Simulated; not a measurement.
# O4Er4Se2, r2SCAN: a self-consistent calculation at fixed positions

Program: an electronic-structure code (development build), plane waves with its own PAW datasets. The cell is strained, with displaced atoms. It was generated, and needn't be a real material.

## Input

Lengths are in Å, energies in eV and positions fractional. Keys for the starting density, mixing and convergence are left out.

```yaml
crystal:
  lattice:
    - [5.56671, 3.374271, 0.008707]
    - [-1.884694, 3.424715, -0.045918]
    - [0.048568, -0.066243, 6.957307]
  atoms:
    - { symbol: O, position: [0.157836, 0.524647, 0.611496] }
    - { symbol: O, position: [0.644278, 0.025537, 0.625969] }
    - { symbol: O, position: [0.325263, 0.99453, 0.389051] }
    - { symbol: O, position: [0.840271, 0.454862, 0.370713] }
    - { symbol: Er, position: [0.166215, 0.50484, 0.280911] }
    - { symbol: Er, position: [0.660535, 0.030331, 0.292722] }
    - { symbol: Er, position: [0.34294, 0.012386, 0.713402] }
    - { symbol: Er, position: [0.83614, 0.542511, 0.699709] }
    - { symbol: Se, position: [0.000955, 0.007631, 0.990532] }
    - { symbol: Se, position: [0.482359, 0.496923, 0.999928] }
kpoints:
  mp_grid: { grid: [3, 5, 3], shift: [0.5, 0.5, 0.0] }
magnetization:
  spin_polarized: false
scf:
  occupations: { method: fermi_dirac, width: 0.011 }
  lower_state_search: standard
hamiltonian:
  pseudopotentials: { kind: paw }
  xc: r2scan
basis:
  ecutwfc: 500
```

## Result

- Free energy: -61635.2557 eV per cell, -6163.5256 eV per atom (its zero depends on the PAW datasets)
- Energy extrapolated to zero smearing: -61635.2402 eV per cell
- Valence electrons: 144
- k-points at the start of the run: 23
- Spin: not polarised

Electrons near each atom are the smooth valence density's integral over a sphere (radii in Å: O 0.95, Er 1.40, Se 1.40). The spheres may overlap, only waves up to 11 Å⁻¹ are summed, and the values aren't ionic charges.

| Atom | Electrons |
|---|---|
| O 1 | 5.69 |
| O 2 | 5.75 |
| O 3 | 5.70 |
| O 4 | 5.73 |
| Er 5 | 19.98 |
| Er 6 | 20.01 |
| Er 7 | 20.08 |
| Er 8 | 19.98 |
| Se 9 | 15.13 |
| Se 10 | 15.16 |

Long-wave Fourier components of the smooth valence density, as its integral over the cell times exp(-iG·r), in electrons:

| h k l | d, Å | Re | Im |
|---|---|---|---|
| 0 0 1 | 6.956 | -7.05 | 0.41 |
| 1 0 0 | 6.504 | -1.14 | -2.23 |
| 1 0 1 | 4.759 | -0.30 | -3.59 |
| 1 0 -1 | 4.743 | 0.71 | -2.27 |
| 0 1 0 | 3.905 | 0.43 | -1.71 |
| 0 0 2 | 3.478 | -29.8 | -0.86 |
| 0 1 -1 | 3.440 | 5.76 | -2.98 |
| 1 1 0 | 3.411 | -18.4 | 5.65 |
| 0 1 1 | 3.371 | -6.07 | 2.34 |
| 1 -1 0 | 3.288 | -19.9 | -2.96 |
| 2 0 0 | 3.252 | -12.5 | 2.04 |
| 1 1 -1 | 3.086 | 0.47 | 7.63 |
| 1 0 2 | 3.071 | 1.45 | -1.05 |
| 1 0 -2 | 3.063 | 0.56 | -1.02 |

This state isn't known to be the ground state.
